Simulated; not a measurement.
# Cd2Au2S4Cs2, a composed functional: a self-consistent calculation at fixed positions

Program: an electronic-structure code (development build), plane waves with its own PAW datasets. The cell is strained, with displaced atoms. It was generated, and needn't be a real material.

## Input

Lengths are in Å, energies in eV and positions fractional. Keys for the starting density, mixing and convergence are left out.

```yaml
crystal:
  lattice:
    - [6.548301, -0.040437, -0.022941]
    - [3.317316, -6.94063, -0.039366]
    - [0.021037, -0.023963, -5.889122]
  atoms:
    - { symbol: Cd, position: [0.733916, 0.004571, 0.502093] }
    - { symbol: Cd, position: [0.227395, 0.97887, 0.471213] }
    - { symbol: Au, position: [0.527268, 0.992447, 0.01898] }
    - { symbol: Au, position: [0.005479, 0.994826, 0.989571] }
    - { symbol: S, position: [0.599779, 0.795236, 0.675072] }
    - { symbol: S, position: [0.898772, 0.238773, 0.734691] }
    - { symbol: S, position: [0.391358, 0.230992, 0.255487] }
    - { symbol: S, position: [0.131434, 0.779539, 0.293557] }
    - { symbol: Cs, position: [0.247924, 0.516862, 0.814171] }
    - { symbol: Cs, position: [0.733533, 0.479488, 0.213583] }
kpoints:
  mp_grid: { grid: [3, 3, 3], shift: [0.5, 0.5, 0.0] }
magnetization:
  spin_polarized: false
scf:
  occupations: { method: fermi_dirac }
  lower_state_search: "off"
hamiltonian:
  pseudopotentials: { kind: paw }
  xc: { exchange: rpbe, correlation: vwn5 }
basis:
  ecutwfc: 420
```

## Result

- Free energy: -58334.3065 eV per cell, -5833.4307 eV per atom (its zero depends on the PAW datasets)
- Energy extrapolated to zero smearing: -58334.3065 eV per cell
- Valence electrons: 120
- k-points at the start of the run: 14
- Spin: not polarised

Electrons near each atom are the smooth valence density's integral over a sphere (radii in Å: Cd 1.40, Au 1.40, S 1.32, Cs 1.40). The spheres may overlap, only waves up to 11 Å⁻¹ are summed, and the values aren't ionic charges.

| Atom | Electrons |
|---|---|
| Cd 1 | 18.77 |
| Cd 2 | 18.96 |
| Au 3 | 18.05 |
| Au 4 | 18.06 |
| S 5 | 5.49 |
| S 6 | 5.47 |
| S 7 | 5.59 |
| S 8 | 5.67 |
| Cs 9 | 6.74 |
| Cs 10 | 6.74 |

Long-wave Fourier components of the smooth valence density, as its integral over the cell times exp(-iG·r), in electrons:

| h k l | d, Å | Re | Im |
|---|---|---|---|
| 0 1 0 | 6.920 | 60.2 | 2.81 |
| 1 1 0 | 5.947 | 5.69 | 2.04 |
| 1 0 0 | 5.891 | -0.17 | 1.41 |
| 0 0 1 | 5.889 | -2.29 | -4.55 |
| 0 1 1 | 4.503 | -6.60 | -6.00 |
| 0 1 -1 | 4.467 | -5.94 | 0.30 |
| 1 1 1 | 4.205 | -3.80 | 3.14 |
| 1 0 1 | 4.171 | -3.33 | 4.04 |
| 1 1 -1 | 4.164 | -0.41 | 1.96 |
| 1 0 -1 | 4.159 | 3.53 | -3.26 |
| 1 2 0 | 3.793 | 2.62 | 2.89 |
| 1 -1 0 | 3.749 | -3.10 | 2.39 |
| 0 2 0 | 3.460 | 49.9 | 7.07 |
| 2 1 0 | 3.274 | 16.6 | -13.1 |

This state isn't known to be the ground state.
